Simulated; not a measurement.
# FeTe2S4, r2SCANh: a self-consistent calculation at fixed positions

Program: an electronic-structure code (development build), plane waves with its own PAW datasets. The cell is a known structure type with other elements put in, at an estimated volume. It was generated, and needn't be a real material.

## Input

Lengths are in Å, energies in eV and positions fractional. Keys for the starting density, mixing and convergence are left out.

```yaml
crystal:
  lattice:
    - [3.944207, 0.0, 0.0]
    - [-1.972104, 3.415787, 0.0]
    - [0.0, 0.0, 13.013509]
  atoms:
    - { symbol: Fe, position: [0.0, 0.0, 0.5] }
    - { symbol: Te, position: [0.3333, 0.6667, 0.2092] }
    - { symbol: Te, position: [0.6667, 0.3333, 0.7908] }
    - { symbol: S, position: [0.3333, 0.6667, 0.8694] }
    - { symbol: S, position: [0.6667, 0.3333, 0.1306] }
    - { symbol: S, position: [0.3333, 0.6667, 0.3927] }
    - { symbol: S, position: [0.6667, 0.3333, 0.6073] }
kpoints:
  mp_grid: { grid: [3, 3, 1], shift: [0, 0, 0] }
magnetization:
  spin_polarized: false
scf:
  occupations: { method: fermi_dirac, width: 0.0144 }
hamiltonian:
  pseudopotentials: { kind: paw }
  xc: r2scanh
basis:
  ecutwfc: 500
```

## Result

The hybrid ran on the mesh above. Its free energy and density were then corrected to a 5×5×2 mesh, by adding the change that an r2SCAN run showed between the two meshes.

- Free energy: -22091.1922 eV per cell, -3155.8846 eV per atom (its zero depends on the PAW datasets)
- Valence electrons: 72
- k-points at the start of the run: 4
- Spin: not polarised

Electrons near each atom are the smooth valence density's integral over a sphere (radii in Å: Fe 1.40, Te 1.40, S 1.32). The spheres may overlap, only waves up to 11 Å⁻¹ are summed, and the values aren't ionic charges.

| Atom | Electrons |
|---|---|
| Fe 1 | 14.97 |
| Te 2 | 14.13 |
| Te 3 | 14.13 |
| S 4 | 5.39 |
| S 5 | 5.39 |
| S 6 | 5.31 |
| S 7 | 5.31 |

Long-wave Fourier components of the smooth valence density, as its integral over the cell times exp(-iG·r), in electrons:

| h k l | d, Å | Re | Im |
|---|---|---|---|
| 0 0 1 | 13.014 | -9.00 | 0.00 |
| 0 0 2 | 6.507 | -7.85 | 0.00 |
| 0 0 3 | 4.338 | -32.5 | 0.00 |
| 0 1 0 | 3.416 | -4.44 | 0.00 |
| 1 0 0 | 3.416 | -4.44 | 0.00 |
| 1 -1 0 | 3.416 | -4.48 | 0.00 |
| 0 1 1 | 3.304 | 2.04 | 0.00 |
| 0 1 -1 | 3.304 | -30.4 | 0.00 |
| 1 0 1 | 3.304 | -30.4 | 0.00 |
| 1 0 -1 | 3.304 | 2.04 | 0.00 |
| 1 -1 1 | 3.304 | 1.98 | 0.00 |
| 1 -1 -1 | 3.304 | -30.4 | 0.00 |
| 0 0 4 | 3.253 | 10.8 | 0.00 |
| 0 1 2 | 3.024 | 18.2 | 0.00 |

This state isn't known to be the ground state.
